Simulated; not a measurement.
# SnYNi2, PBE: a self-consistent calculation at fixed positions

Program: an electronic-structure code (development build), plane waves with its own PAW datasets. The cell is a known structure type with other elements put in, then strained and with its atoms displaced. It was generated, and needn't be a real material.

## Input

Lengths are in Å, energies in eV and positions fractional. Keys for the starting density, mixing and convergence are left out.

```yaml
crystal:
  lattice:
    - [0.056324, 3.32681, 3.254147]
    - [3.360861, 0.011553, 3.298918]
    - [3.340735, 3.351455, 0.031679]
  atoms:
    - { symbol: Sn, position: [0.544579, 0.487932, 0.488794] }
    - { symbol: "Y", position: [0.006516, 0.001324, 0.98949] }
    - { symbol: Ni, position: [0.233946, 0.260802, 0.235342] }
    - { symbol: Ni, position: [0.766814, 0.71916, 0.771155] }
kpoints:
  mp_grid: { grid: [5, 5, 5], shift: [0.0, 0.0, 0.0] }
magnetization:
  spin_polarized: false
scf:
  occupations: { method: fermi_dirac, width: 0.0481 }
  lower_state_search: "off"
hamiltonian:
  pseudopotentials: { kind: paw }
  xc: pbe
basis:
  ecutwfc: 420
```

## Result

- Free energy: -21554.0419 eV per cell, -5388.5105 eV per atom (its zero depends on the PAW datasets)
- Energy extrapolated to zero smearing: -21554.0306 eV per cell
- Valence electrons: 61
- k-points at the start of the run: 63
- Spin: not polarised

Electrons near each atom are the smooth valence density's integral over a sphere (radii in Å: Sn 1.40, Y 1.40, Ni 1.38). The spheres may overlap, only waves up to 11 Å⁻¹ are summed, and the values aren't ionic charges.

| Atom | Electrons |
|---|---|
| Sn 1 | 12.31 |
| Y 2 | 8.98 |
| Ni 3 | 17.53 |
| Ni 4 | 17.50 |

Long-wave Fourier components of the smooth valence density, as its integral over the cell times exp(-iG·r), in electrons:

| h k l | d, Å | Re | Im |
|---|---|---|---|
| 1 1 1 | 3.855 | -5.55 | 1.32 |
| 0 1 0 | 3.837 | -6.98 | -1.05 |
| 0 0 1 | 3.805 | 0.33 | -0.31 |
| 1 0 0 | 3.768 | 0.42 | 2.40 |
| 1 0 1 | 3.333 | -13.4 | -1.07 |
| 0 1 1 | 3.322 | -13.9 | 0.42 |
| 1 1 0 | 3.260 | -14.0 | -3.80 |
| 1 1 2 | 2.366 | 33.5 | 0.36 |
| 1 2 1 | 2.354 | 33.6 | 2.10 |
| 1 -1 0 | 2.340 | 32.5 | -3.81 |
| 0 1 -1 | 2.336 | 32.8 | 1.67 |
| 2 1 1 | 2.326 | 32.5 | -1.72 |
| 1 0 -1 | 2.300 | 32.7 | -2.07 |
| 1 2 2 | 2.019 | -1.00 | 0.27 |

This state isn't known to be the ground state.
